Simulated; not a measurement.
# Au2InSm, PBE: a self-consistent calculation at fixed positions

Program: an electronic-structure code (development build), plane waves with its own PAW datasets. The cell is strained, with displaced atoms. It was generated, and needn't be a real material.

## Input

Lengths are in Å, energies in eV and positions fractional. Keys for the starting density, mixing and convergence are left out.

```yaml
crystal:
  lattice:
    - [-0.02466, 3.567861, 3.575833]
    - [3.519871, 0.024614, 3.526559]
    - [3.533136, 3.531852, 0.011348]
  atoms:
    - { symbol: Au, position: [0.239314, 0.250644, 0.264472] }
    - { symbol: Au, position: [0.726323, 0.790844, 0.802579] }
    - { symbol: In, position: [0.050002, 0.966634, 0.007208] }
    - { symbol: Sm, position: [0.493735, 0.536021, 0.526363] }
kpoints:
  mp_grid: { grid: [4, 5, 5], shift: [0.5, 0.5, 0.0] }
magnetization:
  spin_polarized: false
scf:
  occupations: { method: fermi_dirac }
  lower_state_search: "off"
hamiltonian:
  pseudopotentials: { kind: paw }
  xc: pbe
basis:
  ecutwfc: 420
```

## Result

- Free energy: -40139.0100 eV per cell, -10034.7525 eV per atom (its zero depends on the PAW datasets)
- Energy extrapolated to zero smearing: -40138.6045 eV per cell
- Valence electrons: 67
- k-points at the start of the run: 50
- Spin: not polarised

Electrons near each atom are the smooth valence density's integral over a sphere (radii in Å: Au 1.40, In 1.40, Sm 1.40). The spheres may overlap, only waves up to 11 Å⁻¹ are summed, and the values aren't ionic charges.

| Atom | Electrons |
|---|---|
| Au 1 | 17.87 |
| Au 2 | 17.88 |
| In 3 | 11.46 |
| Sm 4 | 13.74 |

Long-wave Fourier components of the smooth valence density, as its integral over the cell times exp(-iG·r), in electrons:

| h k l | d, Å | Re | Im |
|---|---|---|---|
| 1 0 0 | 4.131 | -3.31 | -3.50 |
| 1 1 1 | 4.093 | -6.82 | 3.79 |
| 0 0 1 | 4.075 | 1.89 | 0.67 |
| 0 1 0 | 4.055 | 2.06 | 3.96 |
| 1 1 0 | 3.545 | -8.20 | -2.18 |
| 0 1 1 | 3.539 | -6.67 | 6.23 |
| 1 0 1 | 3.537 | -8.48 | -1.55 |
| 2 1 1 | 2.526 | 31.7 | -7.45 |
| 1 0 -1 | 2.518 | 31.4 | 5.83 |
| 1 -1 0 | 2.506 | 30.9 | 3.25 |
| 1 1 2 | 2.498 | 28.8 | -12.6 |
| 1 2 1 | 2.491 | 29.2 | -9.96 |
| 0 1 -1 | 2.483 | 32.1 | 2.69 |
| 2 1 0 | 2.154 | -1.64 | -1.35 |

This state isn't known to be the ground state.
